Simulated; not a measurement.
# O3Sn2K2Ge, a composed functional: a self-consistent calculation at fixed positions

Program: an electronic-structure code (development build), plane waves with its own PAW datasets. The cell is a crystal's, with a point defect. It was generated, and needn't be a real material.

## Input

Lengths are in Å, energies in eV and positions fractional. Keys for the starting density, mixing and convergence are left out.

```yaml
crystal:
  lattice:
    - [3.05909, 1.842749, 4.86494]
    - [-3.074551, 1.800551, 4.889961]
    - [-0.044275, -3.731208, 4.909339]
  atoms:
    - { symbol: O, position: [0.042494, 0.965994, 0.46989] }
    - { symbol: O, position: [0.492807, 0.006554, 0.964018] }
    - { symbol: O, position: [0.98494, 0.501959, 0.016504] }
    - { symbol: Sn, position: [0.267175, 0.237222, 0.235728] }
    - { symbol: Sn, position: [0.800349, 0.752353, 0.720538] }
    - { symbol: K, position: [0.979252, 0.989147, 0.007863] }
    - { symbol: K, position: [0.512559, 0.501317, 0.505095] }
    - { symbol: Ge, position: [0.492338, 0.565755, 0.934214] }
kpoints:
  mp_grid: { grid: [4, 4, 4], shift: [0.5, 0.5, 0.0] }
magnetization:
  spin_polarized: false
scf:
  occupations: { method: gaussian, width: 0.2394 }
  lower_state_search: "off"
hamiltonian:
  pseudopotentials: { kind: paw }
  xc: { exchange: r2scan, correlation: pbe }
basis:
  ecutwfc: 500
```

## Result

- Free energy: -21166.8456 eV per cell, -2645.8557 eV per atom (its zero depends on the PAW datasets)
- Energy extrapolated to zero smearing: -21166.8142 eV per cell
- Valence electrons: 78
- k-points at the start of the run: 32
- Spin: not polarised

Electrons near each atom are the smooth valence density's integral over a sphere (radii in Å: O 0.95, Sn 1.40, K 1.40, Ge 1.40). The spheres may overlap, only waves up to 11 Å⁻¹ are summed, and the values aren't ionic charges.

| Atom | Electrons |
|---|---|
| O 1 | 5.66 |
| O 2 | 5.58 |
| O 3 | 5.63 |
| Sn 4 | 12.21 |
| Sn 5 | 12.51 |
| K 6 | 7.88 |
| K 7 | 7.87 |
| Ge 8 | 13.24 |

Long-wave Fourier components of the smooth valence density, as its integral over the cell times exp(-iG·r), in electrons:

| h k l | d, Å | Re | Im |
|---|---|---|---|
| 0 0 1 | 5.213 | 15.7 | 4.24 |
| 1 0 0 | 5.046 | -4.51 | -0.87 |
| 0 1 0 | 5.019 | -4.56 | 6.37 |
| 1 1 1 | 4.888 | -6.60 | 0.66 |
| 1 1 0 | 4.402 | -1.74 | -0.53 |
| 0 1 1 | 4.374 | -23.9 | -4.12 |
| 1 0 1 | 4.313 | -22.9 | -4.81 |
| 1 0 -1 | 3.188 | 12.7 | 2.52 |
| 0 1 -1 | 3.150 | 15.5 | 4.55 |
| 1 1 2 | 3.076 | 31.0 | 5.75 |
| 1 -1 0 | 3.067 | 29.9 | -2.79 |
| 1 2 1 | 3.024 | 12.7 | 1.13 |
| 2 1 1 | 3.015 | 10.8 | -3.13 |
| 1 1 -1 | 2.722 | -3.30 | -4.68 |

This state isn't known to be the ground state.
